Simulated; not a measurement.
# Rh3S8As2, PBE: a self-consistent calculation at fixed positions

Program: an electronic-structure code (development build), plane waves with its own PAW datasets. The cell is a known structure type with other elements put in, at an estimated volume. It was generated, and needn't be a real material.

## Input

Lengths are in Å, energies in eV and positions fractional. Keys for the starting density, mixing and convergence are left out.

```yaml
crystal:
  lattice:
    - [6.961381, 0.0, 0.0]
    - [-3.480691, 6.028733, 0.0]
    - [0.0, 0.0, 7.371773]
  atoms:
    - { symbol: Rh, position: [0.5, 0.0, 0.0] }
    - { symbol: Rh, position: [0.0, 0.5, 0.0] }
    - { symbol: Rh, position: [0.5, 0.5, 0.0] }
    - { symbol: S, position: [0.174, 0.826, 0.177] }
    - { symbol: S, position: [0.174, 0.348, 0.177] }
    - { symbol: S, position: [0.652, 0.826, 0.177] }
    - { symbol: S, position: [0.826, 0.174, 0.823] }
    - { symbol: S, position: [0.348, 0.174, 0.823] }
    - { symbol: S, position: [0.826, 0.652, 0.823] }
    - { symbol: As, position: [0.3333, 0.6667, 0.3] }
    - { symbol: As, position: [0.6667, 0.3333, 0.7] }
    - { symbol: S, position: [0.3333, 0.6667, 0.58] }
    - { symbol: S, position: [0.6667, 0.3333, 0.42] }
kpoints:
  mp_grid: { grid: [3, 3, 3], shift: [0.0, 0.0, 0.0] }
magnetization:
  spin_polarized: false
scf:
  occupations: { method: fermi_dirac }
  lower_state_search: "off"
hamiltonian:
  pseudopotentials: { kind: paw }
  xc: pbe
basis:
  ecutwfc: 420
```

## Result

- Free energy: -36136.5091 eV per cell, -2779.7315 eV per atom (its zero depends on the PAW datasets)
- Energy extrapolated to zero smearing: -36136.3369 eV per cell
- Valence electrons: 129
- k-points at the start of the run: 10
- Spin: not polarised

Electrons near each atom are the smooth valence density's integral over a sphere (radii in Å: Rh 1.40, S 1.32, As 1.40). The spheres may overlap, only waves up to 11 Å⁻¹ are summed, and the values aren't ionic charges.

| Atom | Electrons |
|---|---|
| Rh 1 | 16.31 |
| Rh 2 | 16.31 |
| Rh 3 | 16.31 |
| S 4 | 5.54 |
| S 5 | 5.53 |
| S 6 | 5.53 |
| S 7 | 5.54 |
| S 8 | 5.53 |
| S 9 | 5.53 |
| As 10 | 15.00 |
| As 11 | 15.00 |
| S 12 | 5.34 |
| S 13 | 5.34 |

Long-wave Fourier components of the smooth valence density, as its integral over the cell times exp(-iG·r), in electrons:

| h k l | d, Å | Re | Im |
|---|---|---|---|
| 0 0 1 | 7.372 | 42.6 | 0.00 |
| 1 -1 0 | 6.029 | -29.8 | 0.00 |
| 1 0 0 | 6.029 | -29.8 | 0.00 |
| 0 1 0 | 6.029 | -29.8 | 0.00 |
| 1 -1 1 | 4.667 | 18.8 | 0.00 |
| 1 -1 -1 | 4.667 | -28.9 | 0.00 |
| 1 0 1 | 4.667 | -28.9 | 0.00 |
| 1 0 -1 | 4.667 | 18.8 | 0.00 |
| 0 1 1 | 4.667 | 18.8 | 0.00 |
| 0 1 -1 | 4.667 | -28.9 | 0.00 |
| 0 0 2 | 3.686 | 10.4 | 0.00 |
| 2 -1 0 | 3.481 | 9.81 | 0.00 |
| 1 -2 0 | 3.481 | 9.81 | 0.00 |
| 1 1 0 | 3.481 | 9.81 | 0.00 |

This state isn't known to be the ground state.
